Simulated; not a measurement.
# TiY, a composed functional: a self-consistent calculation at fixed positions

Program: an electronic-structure code (development build), plane waves with its own PAW datasets. The cell is a known structure type with other elements put in, at an estimated volume. It was generated, and needn't be a real material.

## Input

Lengths are in Å, energies in eV and positions fractional. Keys for the starting density, mixing and convergence are left out.

```yaml
crystal:
  lattice:
    - [3.57918106, 0.0, 0.0]
    - [0.0, 3.57918106, 0.0]
    - [0.0, 0.0, 3.57918106]
  atoms:
    - { symbol: Ti, position: [0.5, 0.5, 0.5], spin: 1.0 }
    - { symbol: "Y", position: [0.0, 0.0, 0.0], spin: 0.0 }
kpoints:
  mp_grid: { grid: [5, 5, 5], shift: [0, 0, 0] }
magnetization:
  spin_polarized: true
scf:
  occupations: { method: fermi_dirac }
hamiltonian:
  pseudopotentials: { kind: paw }
  xc:
    exchange: hjs_pbesol
    correlation: pbesol
    exx: { coeff: 0.256, omega: 0.241 }
basis:
  ecutwfc: 420
```

## Result

- Free energy: -6292.9318 eV per cell, -3146.4659 eV per atom (its zero depends on the PAW datasets)
- Energy extrapolated to zero smearing: -6292.8874 eV per cell
- Valence electrons: 23
- k-points at the start of the run: 10
- Spin: collinear
- Total spin moment of the cell: about 2.7 μB

Electrons near each atom are the smooth valence density's integral over a sphere (radii in Å: Ti 1.40, Y 1.40). The spheres may overlap, only waves up to 11 Å⁻¹ are summed, and the values aren't ionic charges. The spin moments are the program's own, from other spheres that don't overlap.

| Atom | Electrons | Spin moment, μB |
|---|---|---|
| Ti 1 | 10.74 | 1.59 |
| Y 2 | 9.00 | 0.35 |

Long-wave Fourier components of the smooth valence density, as its integral over the cell times exp(-iG·r), in electrons:

| h k l | d, Å | Re | Im |
|---|---|---|---|
| 0 0 1 | 3.579 | -1.93 | 0.00 |
| 0 1 0 | 3.579 | -1.93 | 0.00 |
| 1 0 0 | 3.579 | -1.93 | 0.00 |
| 0 1 1 | 2.531 | 10.4 | 0.00 |
| 0 1 -1 | 2.531 | 10.4 | 0.00 |
| 1 0 1 | 2.531 | 10.4 | 0.00 |
| 1 0 -1 | 2.531 | 10.4 | 0.00 |
| 1 1 0 | 2.531 | 10.4 | 0.00 |
| 1 -1 0 | 2.531 | 10.4 | 0.00 |
| 1 1 1 | 2.066 | -1.95 | 0.00 |
| 1 1 -1 | 2.066 | -1.95 | 0.00 |
| 1 -1 1 | 2.066 | -1.95 | 0.00 |
| 1 -1 -1 | 2.066 | -1.95 | 0.00 |
| 0 0 2 | 1.790 | 6.43 | 0.00 |

A later search on this cell and these settings reached a state 23 meV per atom lower, so the state above isn't the ground state.
